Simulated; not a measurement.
# Ti4Sn2P4Cu4Hf4, a composed functional: a self-consistent calculation at fixed positions

Program: an electronic-structure code (development build), plane waves with its own PAW datasets. The cell is a stack of two films. It was generated, and needn't be a real material.

## Input

Lengths are in Å, energies in eV and positions fractional. Keys for the starting density, mixing and convergence are left out.

```yaml
crystal:
  lattice:
    - [4.325298, -0.006806, -0.032545]
    - [0.00955, -6.074312, -0.000465]
    - [-0.132956, 0.001353, 17.160883]
  atoms:
    - { symbol: Ti, position: [0.689943, 0.170811, 0.208345] }
    - { symbol: Ti, position: [0.204663, 0.66197, 0.12588] }
    - { symbol: Sn, position: [0.697261, 0.680497, 0.202911] }
    - { symbol: Sn, position: [0.185279, 0.170473, 0.129487] }
    - { symbol: Ti, position: [0.690459, 0.426547, 0.043576] }
    - { symbol: Ti, position: [0.690491, 0.922624, 0.040865] }
    - { symbol: P, position: [0.731725, 0.049119, 0.385874] }
    - { symbol: P, position: [0.21901, 0.068021, 0.558528] }
    - { symbol: P, position: [0.719577, 0.056303, 0.738686] }
    - { symbol: P, position: [0.196771, 0.053101, 0.909494] }
    - { symbol: Cu, position: [0.708692, 0.453547, 0.381906] }
    - { symbol: Cu, position: [0.21869, 0.453415, 0.563632] }
    - { symbol: Cu, position: [0.725257, 0.45163, 0.741925] }
    - { symbol: Cu, position: [0.23083, 0.460949, 0.915202] }
    - { symbol: Hf, position: [0.210269, 0.826214, 0.323226] }
    - { symbol: Hf, position: [0.723309, 0.825347, 0.503635] }
    - { symbol: Hf, position: [0.210779, 0.827662, 0.681993] }
    - { symbol: Hf, position: [0.710531, 0.824384, 0.856385] }
kpoints:
  mp_grid: { grid: [4, 3, 1], shift: [0.5, 0.5, 0.0] }
magnetization:
  spin_polarized: false
scf:
  occupations: { method: fermi_dirac }
  lower_state_search: "off"
hamiltonian:
  pseudopotentials: { kind: paw }
  xc: { exchange: rpw86, correlation: none }
basis:
  ecutwfc: 420
```

## Result

- Free energy: -114152.9420 eV per cell, -6341.8301 eV per atom (its zero depends on the PAW datasets)
- Energy extrapolated to zero smearing: -114152.6603 eV per cell
- Valence electrons: 276
- k-points at the start of the run: 6
- Spin: not polarised

Electrons near each atom are the smooth valence density's integral over a sphere (radii in Å: Ti 1.40, Sn 1.40, P 1.39, Cu 1.40, Hf 1.40). The spheres may overlap, only waves up to 11 Å⁻¹ are summed, and the values aren't ionic charges.

| Atom | Electrons |
|---|---|
| Ti 1 | 10.80 |
| Ti 2 | 10.95 |
| Sn 3 | 12.56 |
| Sn 4 | 12.54 |
| Ti 5 | 10.64 |
| Ti 6 | 10.64 |
| P 7 | 4.64 |
| P 8 | 4.56 |
| P 9 | 4.63 |
| P 10 | 4.36 |
| Cu 11 | 18.21 |
| Cu 12 | 18.27 |
| Cu 13 | 18.24 |
| Cu 14 | 18.20 |
| Hf 15 | 23.66 |
| Hf 16 | 23.75 |
| Hf 17 | 23.70 |
| Hf 18 | 23.80 |

Long-wave Fourier components of the smooth valence density, as its integral over the cell times exp(-iG·r), in electrons:

| h k l | d, Å | Re | Im |
|---|---|---|---|
| 0 0 1 | 17.159 | -4.63 | 1.02 |
| 0 0 2 | 8.580 | -7.74 | -0.35 |
| 0 1 0 | 6.074 | -10.6 | 57.0 |
| 0 1 -1 | 5.726 | 6.04 | -10.8 |
| 0 1 1 | 5.726 | -11.0 | -25.9 |
| 0 0 3 | 5.720 | -10.6 | -2.91 |
| 0 1 -2 | 4.958 | 4.60 | -7.14 |
| 0 1 2 | 4.957 | -22.9 | -14.9 |
| 1 0 0 | 4.325 | -6.00 | 17.2 |
| 0 0 4 | 4.290 | -19.7 | -3.00 |
| 1 0 -1 | 4.209 | -8.71 | 1.64 |
| 1 0 1 | 4.179 | -1.48 | 6.24 |
| 0 1 -3 | 4.164 | 3.68 | -3.08 |
| 0 1 3 | 4.164 | -12.4 | 0.66 |

This state isn't known to be the ground state.
